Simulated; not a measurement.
# HgSbS2, a composed functional: a self-consistent calculation at fixed positions

Program: an electronic-structure code (development build), plane waves with its own PAW datasets. The cell is a known structure type with other elements put in, at an estimated volume. It was generated, and needn't be a real material.

## Input

Lengths are in Å, energies in eV and positions fractional. Keys for the starting density, mixing and convergence are left out.

```yaml
crystal:
  lattice:
    - [2.000823, 3.465522, 0.0]
    - [-2.000823, 3.465522, 0.0]
    - [0.0, -2.310348, 7.108667]
  atoms:
    - { symbol: Hg, position: [0.5, 0.5, 0.5] }
    - { symbol: Sb, position: [0.0, 0.0, 0.0] }
    - { symbol: S, position: [0.2624, 0.2624, 0.7872] }
    - { symbol: S, position: [0.7376, 0.7376, 0.2128] }
kpoints:
  mp_grid: { grid: [5, 5, 3], shift: [0.0, 0.0, 0.5] }
magnetization:
  spin_polarized: false
scf:
  occupations: { method: gaussian, width: 0.0171 }
  lower_state_search: "off"
hamiltonian:
  pseudopotentials: { kind: paw }
  xc: { exchange: r2scan, correlation: pbe }
basis:
  ecutwfc: 500
```

## Result

- Free energy: -22136.6526 eV per cell, -5534.1632 eV per atom (its zero depends on the PAW datasets)
- Energy extrapolated to zero smearing: -22136.6520 eV per cell
- Valence electrons: 47
- k-points at the start of the run: 24
- Spin: not polarised

Electrons near each atom are the smooth valence density's integral over a sphere (radii in Å: Hg 1.40, Sb 1.40, S 1.32). The spheres may overlap, only waves up to 11 Å⁻¹ are summed, and the values aren't ionic charges.

| Atom | Electrons |
|---|---|
| Hg 1 | 18.41 |
| Sb 2 | 12.81 |
| S 3 | 5.23 |
| S 4 | 5.23 |

Long-wave Fourier components of the smooth valence density, as its integral over the cell times exp(-iG·r), in electrons:

| h k l | d, Å | Re | Im |
|---|---|---|---|
| 0 0 1 | 7.109 | -2.55 | 0.00 |
| 0 0 2 | 3.554 | 18.1 | 0.00 |
| 1 0 0 | 3.421 | -4.66 | 0.00 |
| 0 1 0 | 3.421 | -4.66 | 0.00 |
| 1 1 -1 | 3.421 | -4.66 | 0.00 |
| 1 0 -1 | 3.296 | 16.9 | 0.00 |
| 0 1 -1 | 3.296 | 16.9 | 0.00 |
| 1 1 0 | 3.296 | 16.9 | 0.00 |
| 1 0 1 | 2.906 | 25.5 | 0.00 |
| 0 1 1 | 2.906 | 25.5 | 0.00 |
| 1 1 -2 | 2.906 | 25.5 | 0.00 |
| 0 1 -2 | 2.690 | -4.98 | 0.00 |
| 1 0 -2 | 2.690 | -4.98 | 0.00 |
| 1 1 1 | 2.690 | -4.99 | 0.00 |

This state isn't known to be the ground state.
